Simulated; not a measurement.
# Zr4Cu2S8, a composed functional: a self-consistent calculation at fixed positions

Program: an electronic-structure code (development build), plane waves with its own PAW datasets. The cell matches entry 1539372 of the Crystallography Open Database, at 1.029 times its volume per atom.

## Input

Lengths are in Å, energies in eV and positions fractional. Keys for the starting density, mixing and convergence are left out.

```yaml
crystal:
  lattice:
    - [0.0, 5.23896508, 5.23896508]
    - [5.23896508, 0.0, 5.23896508]
    - [5.23896508, 5.23896508, 0.0]
  atoms:
    - { symbol: Zr, position: [0.625, 0.625, 0.625] }
    - { symbol: Zr, position: [0.125, 0.625, 0.625] }
    - { symbol: Zr, position: [0.625, 0.625, 0.125] }
    - { symbol: Zr, position: [0.625, 0.125, 0.625] }
    - { symbol: Cu, position: [0.0, 0.0, 0.0] }
    - { symbol: Cu, position: [0.25, 0.25, 0.25] }
    - { symbol: S, position: [0.375, 0.375, 0.375] }
    - { symbol: S, position: [0.375, 0.875, 0.875] }
    - { symbol: S, position: [0.375, 0.375, 0.875] }
    - { symbol: S, position: [0.875, 0.375, 0.875] }
    - { symbol: S, position: [0.875, 0.375, 0.375] }
    - { symbol: S, position: [0.875, 0.875, 0.875] }
    - { symbol: S, position: [0.375, 0.875, 0.375] }
    - { symbol: S, position: [0.875, 0.875, 0.375] }
kpoints:
  mp_grid: { grid: [3, 3, 3], shift: [0.0, 0.0, 0.0] }
magnetization:
  spin_polarized: false
scf:
  occupations: { method: fermi_dirac, width: 0.0108 }
  lower_state_search: "off"
hamiltonian:
  pseudopotentials: { kind: paw }
  xc: { exchange: slater, correlation: lda }
basis:
  ecutwfc: 420
```

## Result

- Free energy: -36396.7253 eV per cell, -2599.7661 eV per atom (its zero depends on the PAW datasets)
- Energy extrapolated to zero smearing: -36396.7211 eV per cell
- Valence electrons: 134
- k-points at the start of the run: 4
- Spin: not polarised

Electrons near each atom are the smooth valence density's integral over a sphere (radii in Å: Zr 1.40, Cu 1.40, S 1.32). The spheres may overlap, only waves up to 11 Å⁻¹ are summed, and the values aren't ionic charges.

| Atom | Electrons |
|---|---|
| Zr 1 | 9.98 |
| Zr 2 | 9.98 |
| Zr 3 | 9.98 |
| Zr 4 | 9.98 |
| Cu 5 | 18.78 |
| Cu 6 | 18.78 |
| S 7 | 5.43 |
| S 8 | 5.43 |
| S 9 | 5.43 |
| S 10 | 5.43 |
| S 11 | 5.43 |
| S 12 | 5.43 |
| S 13 | 5.43 |
| S 14 | 5.43 |

Long-wave Fourier components of the smooth valence density, as its integral over the cell times exp(-iG·r), in electrons:

| h k l | d, Å | Re | Im |
|---|---|---|---|
| 0 0 1 | 6.049 | 3.90 | -3.90 |
| 0 1 0 | 6.049 | 3.90 | -3.90 |
| 1 0 0 | 6.049 | 3.90 | -3.90 |
| 1 1 1 | 6.049 | 3.90 | 3.90 |
| 1 2 1 | 3.704 | 31.5 | 0.00 |
| 2 1 1 | 3.704 | 31.5 | 0.00 |
| 0 1 -1 | 3.704 | 31.5 | 0.00 |
| 1 0 -1 | 3.704 | 31.5 | 0.00 |
| 1 1 2 | 3.704 | 31.5 | 0.00 |
| 1 -1 0 | 3.704 | 31.5 | 0.00 |
| 0 1 2 | 3.159 | 23.6 | 23.6 |
| 0 2 1 | 3.159 | 23.6 | 23.6 |
| 1 0 2 | 3.159 | 23.6 | 23.6 |
| 1 1 -1 | 3.159 | 23.6 | -23.6 |

This state isn't known to be the ground state.
